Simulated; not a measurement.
# TbO4BrBi2, PBE: a self-consistent calculation at fixed positions

Program: an electronic-structure code (development build), plane waves with its own PAW datasets. The cell is strained, with displaced atoms. It was generated, and needn't be a real material.

## Input

Lengths are in Å, energies in eV and positions fractional. Keys for the starting density, mixing and convergence are left out.

```yaml
crystal:
  lattice:
    - [4.035219, -0.005418, -0.00811]
    - [-0.005418, 3.981744, 0.007316]
    - [-0.019139, 0.017267, 9.43129]
  atoms:
    - { symbol: Tb, position: [0.007886, 0.011933, 0.995971], spin: 6.0 }
    - { symbol: O, position: [0.484805, 0.002834, 0.845733] }
    - { symbol: O, position: [0.999779, 0.484835, 0.846951] }
    - { symbol: O, position: [0.494698, 0.990593, 0.158034] }
    - { symbol: O, position: [0.987277, 0.499352, 0.164194] }
    - { symbol: Br, position: [0.004005, 0.967097, 0.492765] }
    - { symbol: Bi, position: [0.503241, 0.473491, 0.72331] }
    - { symbol: Bi, position: [0.491018, 0.502264, 0.271295] }
kpoints:
  mp_grid: { grid: [5, 5, 2], shift: [0.5, 0.0, 0.5] }
magnetization:
  spin_polarized: true
  magnetic_field: -122.39
scf:
  occupations: { method: fermi_dirac }
hamiltonian:
  pseudopotentials: { kind: paw }
  xc: pbe
basis:
  ecutwfc: 420
```

## Result

- Free energy: -39795.0701 eV per cell, -4974.3838 eV per atom (its zero depends on the PAW datasets)
- Energy extrapolated to zero smearing: -39794.9944 eV per cell
- Valence electrons: 80
- k-points at the start of the run: 25
- Spin: collinear
- Total spin moment of the cell: about -6.0 μB

Electrons near each atom are the smooth valence density's integral over a sphere (radii in Å: Tb 1.40, O 0.95, Br 1.40, Bi 1.40). The spheres may overlap, only waves up to 11 Å⁻¹ are summed, and the values aren't ionic charges. The spin moments are the program's own, from other spheres that don't overlap.

| Atom | Electrons | Spin moment, μB |
|---|---|---|
| Tb 1 | 16.60 | -5.86 |
| O 2 | 5.64 | -0.01 |
| O 3 | 5.63 | -0.01 |
| O 4 | 5.64 | -0.01 |
| O 5 | 5.64 | -0.02 |
| Br 6 | 6.04 | 0.00 |
| Bi 7 | 12.61 | 0.00 |
| Bi 8 | 12.68 | 0.00 |

Long-wave Fourier components of the smooth valence density, as its integral over the cell times exp(-iG·r), in electrons:

| h k l | d, Å | Re | Im |
|---|---|---|---|
| 0 0 1 | 9.431 | 20.1 | -0.25 |
| 0 0 2 | 4.716 | -9.85 | 0.91 |
| 1 0 0 | 4.035 | -1.72 | -1.40 |
| 0 1 0 | 3.982 | -1.69 | -1.94 |
| 1 0 -1 | 3.715 | 12.2 | -0.76 |
| 1 0 1 | 3.704 | 12.0 | -0.56 |
| 0 1 1 | 3.673 | 14.7 | -1.23 |
| 0 1 -1 | 3.663 | 9.95 | -2.22 |
| 0 0 3 | 3.144 | -2.33 | 2.15 |
| 1 0 -2 | 3.072 | 28.9 | -1.88 |
| 1 0 2 | 3.060 | 30.4 | 1.24 |
| 0 1 2 | 3.048 | 30.1 | 2.09 |
| 0 1 -2 | 3.037 | 29.4 | -0.20 |
| 1 -1 0 | 2.838 | 10.7 | -1.46 |

This state isn't known to be the ground state. An open f shell has many self-consistent states, and a run often ends in a higher one.
